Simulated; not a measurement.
# Mg3Pr, r2SCAN: a self-consistent calculation at fixed positions

Program: an electronic-structure code (development build), plane waves with its own PAW datasets. The cell is disordered. It was generated, and needn't be a real material.

## Input

Lengths are in Å, energies in eV and positions fractional. Keys for the starting density, mixing and convergence are left out.

```yaml
crystal:
  lattice:
    - [4.952171, 1.323738, 0.056365]
    - [-0.017217, 4.779983, 1.345185]
    - [0.035158, -0.365583, 4.583533]
  atoms:
    - { symbol: Mg, position: [0.656747, 0.46129, 0.340533] }
    - { symbol: Pr, position: [0.852779, 0.946084, 0.904864] }
    - { symbol: Mg, position: [0.203103, 0.143287, 0.368155] }
    - { symbol: Mg, position: [0.34006, 0.449912, 0.835395] }
kpoints:
  mp_grid: { grid: [4, 4, 4], shift: [0.0, 0.5, 0.5] }
magnetization:
  spin_polarized: false
scf:
  occupations: { method: fermi_dirac }
  lower_state_search: standard
hamiltonian:
  pseudopotentials: { kind: paw }
  xc: r2scan
basis:
  ecutwfc: 500
```

## Result

- Free energy: -12725.1143 eV per cell, -3181.2786 eV per atom (its zero depends on the PAW datasets)
- Energy extrapolated to zero smearing: -12724.8980 eV per cell
- Valence electrons: 43
- k-points at the start of the run: 32
- Spin: not polarised

Electrons near each atom are the smooth valence density's integral over a sphere (radii in Å: Mg 1.40, Pr 1.40). The spheres may overlap, only waves up to 11 Å⁻¹ are summed, and the values aren't ionic charges.

| Atom | Electrons |
|---|---|
| Mg 1 | 8.94 |
| Pr 2 | 10.39 |
| Mg 3 | 8.92 |
| Mg 4 | 8.97 |

Long-wave Fourier components of the smooth valence density, as its integral over the cell times exp(-iG·r), in electrons:

| h k l | d, Å | Re | Im |
|---|---|---|---|
| 1 0 0 | 4.959 | -1.32 | -0.94 |
| 0 1 0 | 4.713 | -2.59 | -8.38 |
| 0 0 1 | 4.505 | 1.20 | -1.14 |
| 1 1 0 | 3.953 | 5.66 | 3.05 |
| 0 1 1 | 3.641 | -2.75 | 5.96 |
| 1 0 -1 | 3.426 | -0.49 | 1.96 |
| 1 0 1 | 3.250 | 4.24 | 2.83 |
| 1 1 1 | 3.176 | -15.4 | 16.0 |
| 1 -1 0 | 3.052 | 19.1 | -1.68 |
| 0 1 -1 | 2.973 | 6.13 | 5.36 |
| 1 1 -1 | 2.801 | 18.3 | 12.6 |
| 1 -1 -1 | 2.741 | 12.9 | 9.30 |
| 2 0 0 | 2.479 | -11.6 | 0.33 |
| 2 1 0 | 2.467 | -3.13 | 6.99 |

This state isn't known to be the ground state.
